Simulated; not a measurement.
# Cu2CSnSe4, revPBE: a self-consistent calculation at fixed positions

Program: an electronic-structure code (development build), plane waves with its own PAW datasets. The cell is a known structure type with other elements put in, then strained and with its atoms displaced. It was generated, and needn't be a real material.

## Input

Lengths are in Å, energies in eV and positions fractional. Keys for the starting density, mixing and convergence are left out.

```yaml
crystal:
  lattice:
    - [0.006536, 5.624174, 0.000706]
    - [5.594298, 0.006536, 0.02622]
    - [2.774243, 2.81465, -5.603745]
  atoms:
    - { symbol: Cu, position: [0.996404, 0.997717, 0.99808] }
    - { symbol: Cu, position: [0.751704, 0.25214, 0.499028] }
    - { symbol: C, position: [0.262515, 0.753209, 0.491654] }
    - { symbol: Sn, position: [0.487403, 0.505325, 0.997494] }
    - { symbol: Se, position: [0.36342, 0.883006, 0.74293] }
    - { symbol: Se, position: [0.115804, 0.112648, 0.256264] }
    - { symbol: Se, position: [0.879443, 0.376541, 0.743834] }
    - { symbol: Se, position: [0.629396, 0.625633, 0.251519] }
kpoints:
  mp_grid: { grid: [4, 4, 3], shift: [0.0, 0.5, 0.5] }
magnetization:
  spin_polarized: false
scf:
  occupations: { method: gaussian, width: 0.0716 }
  lower_state_search: "off"
hamiltonian:
  pseudopotentials: { kind: paw }
  xc: revpbe
basis:
  ecutwfc: 420
```

## Result

- Free energy: -41430.2460 eV per cell, -5178.7808 eV per atom (its zero depends on the PAW datasets)
- Energy extrapolated to zero smearing: -41430.2460 eV per cell
- Valence electrons: 120
- k-points at the start of the run: 24
- Spin: not polarised

Electrons near each atom are the smooth valence density's integral over a sphere (radii in Å: Cu 1.40, C 1.06, Sn 1.40, Se 1.40). The spheres may overlap, only waves up to 11 Å⁻¹ are summed, and the values aren't ionic charges.

| Atom | Electrons |
|---|---|
| Cu 1 | 18.61 |
| Cu 2 | 18.58 |
| C 3 | 3.16 |
| Sn 4 | 12.42 |
| Se 5 | 15.10 |
| Se 6 | 15.07 |
| Se 7 | 15.05 |
| Se 8 | 15.08 |

Long-wave Fourier components of the smooth valence density, as its integral over the cell times exp(-iG·r), in electrons:

| h k l | d, Å | Re | Im |
|---|---|---|---|
| 0 0 1 | 5.617 | 6.36 | 0.11 |
| 1 0 0 | 5.030 | 7.83 | 13.3 |
| 1 0 1 | 5.029 | 7.56 | -13.8 |
| 0 1 0 | 5.026 | 7.01 | -12.9 |
| 0 1 1 | 4.989 | 7.11 | 14.4 |
| 1 1 1 | 3.971 | 6.99 | 1.98 |
| 1 -1 0 | 3.962 | 7.00 | -0.52 |
| 1 1 0 | 3.253 | 42.2 | -45.2 |
| 1 -1 1 | 3.247 | 42.2 | -43.9 |
| 1 1 2 | 3.232 | 39.2 | 46.8 |
| 1 -1 -1 | 3.228 | 40.7 | 45.9 |
| 0 1 -1 | 3.125 | 5.38 | 13.5 |
| 1 0 -1 | 3.117 | 4.89 | -12.8 |
| 1 0 2 | 3.117 | 5.44 | 12.9 |

This state isn't known to be the ground state.
